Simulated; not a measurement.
# Bi2Ce2Te2, PBE with spin-orbit coupling: a self-consistent calculation at fixed positions

Program: an electronic-structure code (development build), plane waves with its own PAW datasets. The cell is a known structure type with other elements put in, then strained and with its atoms displaced. It was generated, and needn't be a real material.

## Input

Lengths are in Å, energies in eV and positions fractional. Keys for the starting density, mixing and convergence are left out.

```yaml
crystal:
  lattice:
    - [4.475355, -0.0216, 0.035264]
    - [-0.0216, 4.533276, 0.018664]
    - [0.074614, 0.039489, 9.770109]
  atoms:
    - { symbol: Bi, position: [0.998643, 0.983932, 0.00647] }
    - { symbol: Bi, position: [0.522986, 0.496123, 0.014312] }
    - { symbol: Ce, position: [0.017603, 0.493023, 0.270404] }
    - { symbol: Ce, position: [0.491335, 0.982277, 0.707004] }
    - { symbol: Te, position: [0.986796, 0.490257, 0.613501] }
    - { symbol: Te, position: [0.483434, 0.986365, 0.372996] }
kpoints:
  mp_grid: { grid: [4, 4, 2], shift: [0.0, 0.0, 0.0] }
magnetization:
  noncollinear: true
  spin_orbit: true
scf:
  occupations: { method: fermi_dirac, width: 0.0186 }
hamiltonian:
  pseudopotentials: { kind: paw_fr }
  xc: pbe
basis:
  ecutwfc: 420
```

## Result

- Free energy: -52011.1042 eV per cell, -8668.5174 eV per atom (its zero depends on the PAW datasets)
- Energy extrapolated to zero smearing: -52011.0825 eV per cell
- Valence electrons: 86
- k-points at the start of the run: 20
- Spin: spinor wavefunctions, with every site's spin moment under 0.01 μB

Electrons near each atom are the smooth valence density's integral over a sphere (radii in Å: Bi 1.40, Ce 1.40, Te 1.40). The spheres may overlap, only waves up to 11 Å⁻¹ are summed, and the values aren't ionic charges.

| Atom | Electrons |
|---|---|
| Bi 1 | 12.93 |
| Bi 2 | 12.94 |
| Ce 3 | 9.26 |
| Ce 4 | 9.22 |
| Te 5 | 14.16 |
| Te 6 | 14.17 |

Long-wave Fourier components of the smooth valence density, as its integral over the cell times exp(-iG·r), in electrons:

| h k l | d, Å | Re | Im |
|---|---|---|---|
| 0 0 1 | 9.769 | 1.70 | -3.08 |
| 0 0 2 | 4.885 | 9.71 | -4.95 |
| 0 1 0 | 4.533 | -0.16 | 1.66 |
| 1 0 0 | 4.475 | 0.14 | 0.17 |
| 0 1 1 | 4.125 | -0.11 | -1.80 |
| 0 1 -1 | 4.099 | -0.48 | 2.77 |
| 1 0 1 | 4.093 | -1.36 | 5.18 |
| 1 0 -1 | 4.045 | 2.19 | -1.48 |
| 0 1 2 | 3.336 | -2.14 | 17.5 |
| 1 0 2 | 3.325 | 3.51 | -13.1 |
| 0 1 -2 | 3.309 | 0.06 | -16.8 |
| 1 0 -2 | 3.274 | -0.79 | 17.5 |
| 0 0 3 | 3.256 | 35.1 | -0.42 |
| 1 -1 0 | 3.200 | -13.1 | -1.55 |

A later search on this cell and these settings reached a state 42 meV per atom lower, so the state above isn't the ground state. An open f shell has many self-consistent states, and a run often ends in a higher one.
